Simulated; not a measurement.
# Cl4Rb2Mn, PBE: a self-consistent calculation at fixed positions

Program: an electronic-structure code (development build), plane waves with its own PAW datasets. The cell matches entry 2106322 of the Crystallography Open Database, at 0.974 times its volume per atom.

## Input

Lengths are in Å, energies in eV and positions fractional. Keys for the starting density, mixing and convergence are left out.

```yaml
crystal:
  lattice:
    - [0.0, 5.006492, 0.0]
    - [5.006492, 0.0, 0.0]
    - [2.503246, 2.503246, -8.000474]
  atoms:
    - { symbol: Cl, position: [0.1546, 0.1546, 0.6908] }
    - { symbol: Cl, position: [0.8454, 0.8454, 0.3092] }
    - { symbol: Rb, position: [0.3551, 0.3551, 0.2898] }
    - { symbol: Rb, position: [0.6449, 0.6449, 0.7102] }
    - { symbol: Cl, position: [0.5, 0.0, 0.0] }
    - { symbol: Cl, position: [0.0, 0.5, 0.0] }
    - { symbol: Mn, position: [0.0, 0.0, 0.0] }
kpoints:
  mp_grid: { grid: [4, 4, 3], shift: [0.5, 0.5, 0.0] }
magnetization:
  spin_polarized: false
scf:
  occupations: { method: fermi_dirac }
  lower_state_search: "off"
hamiltonian:
  pseudopotentials: { kind: paw }
  xc: pbe
basis:
  ecutwfc: 420
```

## Result

- Free energy: -14760.1348 eV per cell, -2108.5907 eV per atom (its zero depends on the PAW datasets)
- Energy extrapolated to zero smearing: -14759.9697 eV per cell
- Valence electrons: 61
- k-points at the start of the run: 16
- Spin: not polarised

Electrons near each atom are the smooth valence density's integral over a sphere (radii in Å: Cl 1.28, Rb 1.40, Mn 1.40). The spheres may overlap, only waves up to 11 Å⁻¹ are summed, and the values aren't ionic charges.

| Atom | Electrons |
|---|---|
| Cl 1 | 6.21 |
| Cl 2 | 6.21 |
| Rb 3 | 7.45 |
| Rb 4 | 7.45 |
| Cl 5 | 6.23 |
| Cl 6 | 6.23 |
| Mn 7 | 14.12 |

Long-wave Fourier components of the smooth valence density, as its integral over the cell times exp(-iG·r), in electrons:

| h k l | d, Å | Re | Im |
|---|---|---|---|
| 0 0 1 | 8.001 | 18.3 | 0.00 |
| 0 1 0 | 4.778 | 11.0 | 0.00 |
| 0 1 1 | 4.778 | 11.0 | 0.00 |
| 1 0 0 | 4.778 | 11.0 | 0.00 |
| 1 0 1 | 4.778 | 11.0 | 0.00 |
| 0 0 2 | 4.000 | 4.44 | 0.00 |
| 0 1 2 | 3.650 | 12.1 | 0.00 |
| 0 1 -1 | 3.650 | 12.1 | 0.00 |
| 1 0 2 | 3.650 | 12.1 | 0.00 |
| 1 0 -1 | 3.650 | 12.1 | 0.00 |
| 1 1 1 | 3.540 | 21.3 | 0.00 |
| 1 -1 0 | 3.540 | 21.3 | 0.00 |
| 1 1 0 | 3.237 | -2.15 | 0.00 |
| 1 1 2 | 3.237 | -2.15 | 0.00 |

This state isn't known to be the ground state.
